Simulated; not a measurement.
# P2Cu2Hf2, HSE06: a self-consistent calculation at fixed positions

Program: an electronic-structure code (development build), plane waves with its own PAW datasets. The cell is strained, with displaced atoms. It was generated, and needn't be a real material.

## Input

Lengths are in Å, energies in eV and positions fractional. Keys for the starting density, mixing and convergence are left out.

```yaml
crystal:
  lattice:
    - [5.745923, 3.263768, 0.046795]
    - [-1.907551, 3.250333, -0.041146]
    - [0.071297, -0.035875, 6.320248]
  atoms:
    - { symbol: P, position: [0.174991, 0.51474, 0.217772] }
    - { symbol: P, position: [0.6481, 0.987444, 0.221789] }
    - { symbol: Cu, position: [0.154823, 0.461509, 0.61656], spin: 1.0 }
    - { symbol: Cu, position: [0.66479, 0.987056, 0.632609], spin: 1.0 }
    - { symbol: Hf, position: [0.011177, 0.009342, 0.999127] }
    - { symbol: Hf, position: [0.49556, 0.497165, 0.003367] }
kpoints:
  mp_grid: { grid: [2, 3, 2], shift: [0, 0, 0] }
magnetization:
  spin_polarized: true
scf:
  occupations: { method: fermi_dirac }
hamiltonian:
  pseudopotentials: { kind: paw }
  xc: hse06
total_charge: 1
basis:
  ecutwfc: 420
```

## Result

The hybrid ran on the mesh above. Its free energy and density were then corrected to a 3×5×3 mesh, by adding the change that a PBE run showed between the two meshes.

- Free energy: -46211.1629 eV per cell, -7701.8605 eV per atom (its zero depends on the PAW datasets)
- Valence electrons: 99
- k-points at the start of the run: 8
- Spin: collinear, with every site's spin moment under 0.01 μB

Electrons near each atom are the smooth valence density's integral over a sphere (radii in Å: P 1.39, Cu 1.40, Hf 1.40). The spheres may overlap, only waves up to 11 Å⁻¹ are summed, and the values aren't ionic charges.

| Atom | Electrons |
|---|---|
| P 1 | 4.61 |
| P 2 | 4.48 |
| Cu 3 | 18.05 |
| Cu 4 | 18.03 |
| Hf 5 | 23.59 |
| Hf 6 | 23.73 |

Long-wave Fourier components of the smooth valence density, as its integral over the cell times exp(-iG·r), in electrons:

| h k l | d, Å | Re | Im |
|---|---|---|---|
| 1 0 0 | 6.607 | 0.28 | -2.07 |
| 0 0 1 | 6.319 | 22.8 | 16.6 |
| 1 0 1 | 4.598 | -3.08 | -0.56 |
| 1 0 -1 | 4.535 | 0.29 | -2.66 |
| 0 1 0 | 3.768 | 0.31 | -3.55 |
| 2 0 0 | 3.304 | 21.6 | -32.9 |
| 1 -1 0 | 3.293 | 22.2 | 31.6 |
| 0 1 -1 | 3.267 | -1.21 | -1.29 |
| 1 1 0 | 3.253 | 13.8 | 24.5 |
| 0 1 1 | 3.206 | 2.54 | 2.39 |
| 0 0 2 | 3.159 | 32.0 | -32.1 |
| 1 -1 1 | 2.951 | 25.8 | -24.7 |
| 2 0 1 | 2.944 | 57.7 | 8.66 |
| 2 0 -1 | 2.911 | 26.3 | 23.8 |

This state isn't known to be the ground state.
